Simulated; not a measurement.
# Au4Sr2Si4, a composed functional: a self-consistent calculation at fixed positions

Program: an electronic-structure code (development build), plane waves with its own PAW datasets. The cell is strained, with displaced atoms. It was generated, and needn't be a real material.

## Input

Lengths are in Å, energies in eV and positions fractional. Keys for the starting density, mixing and convergence are left out.

```yaml
crystal:
  lattice:
    - [-2.109282, 6.462829, 4.962017]
    - [4.33827, 0.03476, 0.006649]
    - [2.178801, 2.225364, -5.023966]
  atoms:
    - { symbol: Au, position: [0.366523, 0.267437, 0.856355] }
    - { symbol: Au, position: [0.902763, 0.195835, 0.479573] }
    - { symbol: Au, position: [0.114598, 0.732031, 0.60181] }
    - { symbol: Au, position: [0.608654, 0.783647, 0.076317] }
    - { symbol: Sr, position: [0.988765, 0.004705, 0.010811] }
    - { symbol: Sr, position: [0.527246, 0.972604, 0.503131] }
    - { symbol: Si, position: [0.2022, 0.387219, 0.46315] }
    - { symbol: Si, position: [0.692925, 0.382682, 0.966795] }
    - { symbol: Si, position: [0.306163, 0.604349, 0.042765] }
    - { symbol: Si, position: [0.82576, 0.651743, 0.538717] }
kpoints:
  mp_grid: { grid: [3, 5, 4], shift: [0.0, 0.5, 0.0] }
magnetization:
  spin_polarized: false
scf:
  occupations: { method: methfessel_paxton, width: 0.0387 }
  lower_state_search: "off"
hamiltonian:
  pseudopotentials: { kind: paw }
  xc: { exchange: r2scan, correlation: pbesol }
basis:
  ecutwfc: 500
```

## Result

- Free energy: -62400.4823 eV per cell, -6240.0482 eV per atom (its zero depends on the PAW datasets)
- Energy extrapolated to zero smearing: -62400.4824 eV per cell
- Valence electrons: 112
- k-points at the start of the run: 31
- Spin: not polarised

Electrons near each atom are the smooth valence density's integral over a sphere (radii in Å: Au 1.40, Sr 1.40, Si 1.40). The spheres may overlap, only waves up to 11 Å⁻¹ are summed, and the values aren't ionic charges.

| Atom | Electrons |
|---|---|
| Au 1 | 18.25 |
| Au 2 | 18.36 |
| Au 3 | 18.32 |
| Au 4 | 18.21 |
| Sr 5 | 8.14 |
| Sr 6 | 8.11 |
| Si 7 | 3.90 |
| Si 8 | 3.54 |
| Si 9 | 3.60 |
| Si 10 | 3.99 |

Long-wave Fourier components of the smooth valence density, as its integral over the cell times exp(-iG·r), in electrons:

| h k l | d, Å | Re | Im |
|---|---|---|---|
| 1 0 0 | 7.929 | 2.51 | -1.59 |
| 0 0 1 | 5.333 | -4.63 | 12.3 |
| 1 0 -1 | 5.011 | -47.9 | -1.92 |
| 1 0 1 | 4.006 | -9.19 | 2.51 |
| 0 1 0 | 3.986 | 11.1 | 1.58 |
| 1 -1 -1 | 3.976 | 12.5 | -1.13 |
| 2 0 0 | 3.965 | 14.1 | -1.26 |
| 0 1 1 | 3.836 | 5.18 | -0.38 |
| 1 -1 0 | 3.793 | 4.32 | 11.0 |
| 2 0 -1 | 3.620 | 2.66 | -0.98 |
| 1 1 0 | 3.367 | -0.94 | 5.52 |
| 2 -1 -1 | 3.327 | 1.52 | 0.39 |
| 1 1 1 | 3.094 | -31.8 | -2.01 |
| 2 -1 0 | 3.045 | -30.4 | -1.76 |

This state isn't known to be the ground state.
